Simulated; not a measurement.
# Si7Pt8Lu4, r2SCAN: a self-consistent calculation at fixed positions

Program: an electronic-structure code (development build), plane waves with its own PAW datasets. The cell is a crystal's, with a point defect. It was generated, and needn't be a real material.

## Input

Lengths are in Å, energies in eV and positions fractional. Keys for the starting density, mixing and convergence are left out.

```yaml
crystal:
  lattice:
    - [2.105978, 6.372532, 4.91942]
    - [6.05256, -1.907964, 4.752237]
    - [2.125834, 2.050578, -4.831769]
  atoms:
    - { symbol: Si, position: [0.188288, 0.097831, 0.539546] }
    - { symbol: Si, position: [0.688259, 0.343802, 0.279206] }
    - { symbol: Si, position: [0.691225, 0.845247, 0.796133] }
    - { symbol: Si, position: [0.308833, 0.152699, 0.210664] }
    - { symbol: Si, position: [0.308256, 0.658434, 0.719979] }
    - { symbol: Si, position: [0.81125, 0.411717, 0.982796] }
    - { symbol: Si, position: [0.805375, 0.902384, 0.470703] }
    - { symbol: Pt, position: [0.371894, 0.439882, 0.321989] }
    - { symbol: Pt, position: [0.374487, 0.936106, 0.807238] }
    - { symbol: Pt, position: [0.872516, 0.192592, 0.564129] }
    - { symbol: Pt, position: [0.875767, 0.681304, 0.059579] }
    - { symbol: Pt, position: [0.132016, 0.314633, 0.930761] }
    - { symbol: Pt, position: [0.128072, 0.812475, 0.421736] }
    - { symbol: Pt, position: [0.628632, 0.066458, 0.194101] }
    - { symbol: Pt, position: [0.631206, 0.565379, 0.694509] }
    - { symbol: Lu, position: [0.00825, 0.000267, 0.996012] }
    - { symbol: Lu, position: [0.996311, 0.500423, 0.492404] }
    - { symbol: Lu, position: [0.504877, 0.250878, 0.755677] }
    - { symbol: Lu, position: [0.493924, 0.754459, 0.253506] }
kpoints:
  mp_grid: { grid: [3, 3, 4], shift: [0.5, 0.0, 0.5] }
magnetization:
  spin_polarized: false
scf:
  occupations: { method: cold, width: 0.065 }
  lower_state_search: "off"
hamiltonian:
  pseudopotentials: { kind: paw }
  xc: r2scan
basis:
  ecutwfc: 500
```

## Result

- Free energy: -163760.4333 eV per cell, -8618.9702 eV per atom (its zero depends on the PAW datasets)
- Energy extrapolated to zero smearing: -163760.4318 eV per cell
- Valence electrons: 272
- k-points at the start of the run: 18
- Spin: not polarised

Electrons near each atom are the smooth valence density's integral over a sphere (radii in Å: Si 1.40, Pt 1.40, Lu 1.40). The spheres may overlap, only waves up to 11 Å⁻¹ are summed, and the values aren't ionic charges.

| Atom | Electrons |
|---|---|
| Si 1 | 4.07 |
| Si 2 | 4.03 |
| Si 3 | 4.08 |
| Si 4 | 3.95 |
| Si 5 | 3.78 |
| Si 6 | 4.04 |
| Si 7 | 3.88 |
| Pt 8 | 17.23 |
| Pt 9 | 17.43 |
| Pt 10 | 17.34 |
| Pt 11 | 17.32 |
| Pt 12 | 17.24 |
| Pt 13 | 17.19 |
| Pt 14 | 17.42 |
| Pt 15 | 17.38 |
| Lu 16 | 22.74 |
| Lu 17 | 22.77 |
| Lu 18 | 22.75 |
| Lu 19 | 22.76 |

Long-wave Fourier components of the smooth valence density, as its integral over the cell times exp(-iG·r), in electrons:

| h k l | d, Å | Re | Im |
|---|---|---|---|
| 1 0 0 | 7.751 | -1.06 | 2.04 |
| 0 1 0 | 7.078 | 1.61 | -1.70 |
| 1 1 0 | 6.437 | -0.45 | -4.93 |
| 0 0 1 | 5.379 | -2.52 | 0.08 |
| 0 1 -1 | 5.031 | 0.61 | -0.96 |
| 1 1 -1 | 4.841 | -32.7 | -1.25 |
| 1 -1 0 | 4.514 | -1.47 | -3.26 |
| 1 0 -1 | 4.464 | 1.24 | 1.96 |
| 1 0 1 | 4.376 | -1.45 | -0.14 |
| 2 1 0 | 4.029 | -3.50 | -3.28 |
| 2 0 0 | 3.876 | 63.7 | 0.33 |
| 0 1 1 | 3.792 | 68.4 | -1.31 |
| 1 -1 1 | 3.790 | 68.6 | -0.52 |
| 1 2 0 | 3.739 | 71.1 | -0.74 |

This state isn't known to be the ground state.
